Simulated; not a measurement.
# Se4Sb4I4, PBE: a self-consistent calculation at fixed positions

Program: an electronic-structure code (development build), plane waves with its own PAW datasets. The cell is a known structure type with other elements put in, at an estimated volume, with no exact symmetry. It was generated, and needn't be a real material.

## Input

Lengths are in Å, energies in eV and positions fractional. Keys for the starting density, mixing and convergence are left out.

```yaml
crystal:
  lattice:
    - [8.81891285, -0.06044959, -0.18037605]
    - [-0.07187258, 10.56366482, -0.00862866]
    - [-0.08680097, -0.00349241, 4.31104071]
  atoms:
    - { symbol: Se, position: [0.855048, 0.059958, 0.26176] }
    - { symbol: Se, position: [0.16234, 0.963773, 0.799358] }
    - { symbol: Se, position: [0.357456, 0.451184, 0.193348] }
    - { symbol: Se, position: [0.676969, 0.55108, 0.732826] }
    - { symbol: Sb, position: [0.091697, 0.116093, 0.250466] }
    - { symbol: Sb, position: [0.917606, 0.871865, 0.713039] }
    - { symbol: Sb, position: [0.61826, 0.339853, 0.245633] }
    - { symbol: Sb, position: [0.359568, 0.619736, 0.769529] }
    - { symbol: I, position: [0.485256, 0.836675, 0.261398] }
    - { symbol: I, position: [0.472769, 0.151925, 0.73864] }
    - { symbol: I, position: [0.990043, 0.686294, 0.258847] }
    - { symbol: I, position: [0.990194, 0.302015, 0.71381] }
kpoints:
  mp_grid: { grid: [2, 2, 4], shift: [0.5, 0.0, 0.0] }
magnetization:
  spin_polarized: true
scf:
  occupations: { method: fermi_dirac }
hamiltonian:
  pseudopotentials: { kind: paw }
  xc: pbe
basis:
  ecutwfc: 420
```

## Result

- Free energy: -77866.2918 eV per cell, -6488.8577 eV per atom (its zero depends on the PAW datasets)
- Energy extrapolated to zero smearing: -77866.2890 eV per cell
- Valence electrons: 192
- k-points at the start of the run: 8
- Spin: collinear, with every site's spin moment under 0.01 μB

Electrons near each atom are the smooth valence density's integral over a sphere (radii in Å: Se 1.40, Sb 1.40, I 1.40). The spheres may overlap, only waves up to 11 Å⁻¹ are summed, and the values aren't ionic charges.

| Atom | Electrons |
|---|---|
| Se 1 | 15.34 |
| Se 2 | 15.19 |
| Se 3 | 15.03 |
| Se 4 | 14.74 |
| Sb 5 | 13.31 |
| Sb 6 | 13.03 |
| Sb 7 | 12.80 |
| Sb 8 | 12.83 |
| I 9 | 15.03 |
| I 10 | 15.03 |
| I 11 | 15.06 |
| I 12 | 15.08 |

Long-wave Fourier components of the smooth valence density, as its integral over the cell times exp(-iG·r), in electrons:

| h k l | d, Å | Re | Im |
|---|---|---|---|
| 0 1 0 | 10.563 | 8.74 | -3.29 |
| 1 0 0 | 8.813 | 5.82 | -3.36 |
| 1 -1 0 | 6.813 | 27.5 | -5.31 |
| 1 1 0 | 6.722 | 34.4 | -2.82 |
| 0 2 0 | 5.282 | 9.42 | -7.07 |
| 1 -2 0 | 4.558 | -1.61 | -1.48 |
| 1 2 0 | 4.503 | -7.79 | -10.6 |
| 2 0 0 | 4.406 | 39.9 | 12.6 |
| 0 0 1 | 4.308 | -0.25 | -0.57 |
| 2 -1 0 | 4.087 | 28.0 | 0.14 |
| 2 1 0 | 4.047 | -0.04 | -4.45 |
| 0 1 -1 | 3.992 | -0.48 | 2.05 |
| 0 1 1 | 3.986 | -4.77 | -1.39 |
| 1 0 -1 | 3.934 | -10.6 | -12.0 |

This state isn't known to be the ground state.
